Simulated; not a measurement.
# Sb2PrNi2, r2SCAN: a self-consistent calculation at fixed positions

Program: an electronic-structure code (development build), plane waves with its own PAW datasets. The cell matches entry 1538982 of the Crystallography Open Database, at 1.016 times its volume per atom.

## Input

Lengths are in Å, energies in eV and positions fractional. Keys for the starting density, mixing and convergence are left out.

```yaml
crystal:
  lattice:
    - [0.0, 4.390522, 0.0]
    - [4.390522, 0.0, 0.0]
    - [2.195261, 2.195261, -4.978673]
  atoms:
    - { symbol: Sb, position: [0.375, 0.375, 0.25] }
    - { symbol: Sb, position: [0.625, 0.625, 0.75] }
    - { symbol: Pr, position: [0.0, 0.0, 0.0] }
    - { symbol: Ni, position: [0.75, 0.25, 0.5] }
    - { symbol: Ni, position: [0.25, 0.75, 0.5] }
kpoints:
  mp_grid: { grid: [5, 5, 4], shift: [0.0, 0.0, 0.5] }
magnetization:
  spin_polarized: false
scf:
  occupations: { method: fermi_dirac }
  lower_state_search: standard
hamiltonian:
  pseudopotentials: { kind: paw }
  xc: r2scan
basis:
  ecutwfc: 500
```

## Result

- Free energy: -31638.7357 eV per cell, -6327.7471 eV per atom (its zero depends on the PAW datasets)
- Energy extrapolated to zero smearing: -31638.5696 eV per cell
- Valence electrons: 79
- k-points at the start of the run: 30
- Spin: not polarised

Electrons near each atom are the smooth valence density's integral over a sphere (radii in Å: Sb 1.40, Pr 1.40, Ni 1.38). The spheres may overlap, only waves up to 11 Å⁻¹ are summed, and the values aren't ionic charges.

| Atom | Electrons |
|---|---|
| Sb 1 | 13.54 |
| Sb 2 | 13.54 |
| Pr 3 | 10.42 |
| Ni 4 | 17.84 |
| Ni 5 | 17.84 |

Long-wave Fourier components of the smooth valence density, as the integral over the cell of the density times exp(-iG·r), in electrons:

| h k l | d, Å | Re | Im |
|---|---|---|---|
| 0 0 1 | 4.979 | -23.2 | 0.00 |
| 0 1 0 | 4.017 | -7.59 | 0.00 |
| 0 1 1 | 4.017 | -7.59 | 0.00 |
| 1 0 0 | 4.017 | -7.59 | 0.00 |
| 1 0 1 | 4.017 | -7.59 | 0.00 |
| 1 1 1 | 3.105 | -3.79 | 0.00 |
| 1 -1 0 | 3.105 | -3.78 | 0.00 |
| 0 1 2 | 2.648 | 15.8 | 0.00 |
| 0 1 -1 | 2.648 | 15.8 | 0.00 |
| 1 0 2 | 2.648 | 15.8 | 0.00 |
| 1 0 -1 | 2.648 | 15.8 | 0.00 |
| 1 1 0 | 2.634 | 30.1 | 0.00 |
| 1 1 2 | 2.634 | 30.1 | 0.00 |
| 1 -1 1 | 2.634 | 30.1 | 0.00 |

This state isn't known to be the ground state. Spin polarisation was switched off, and a magnetic state may lie much lower.
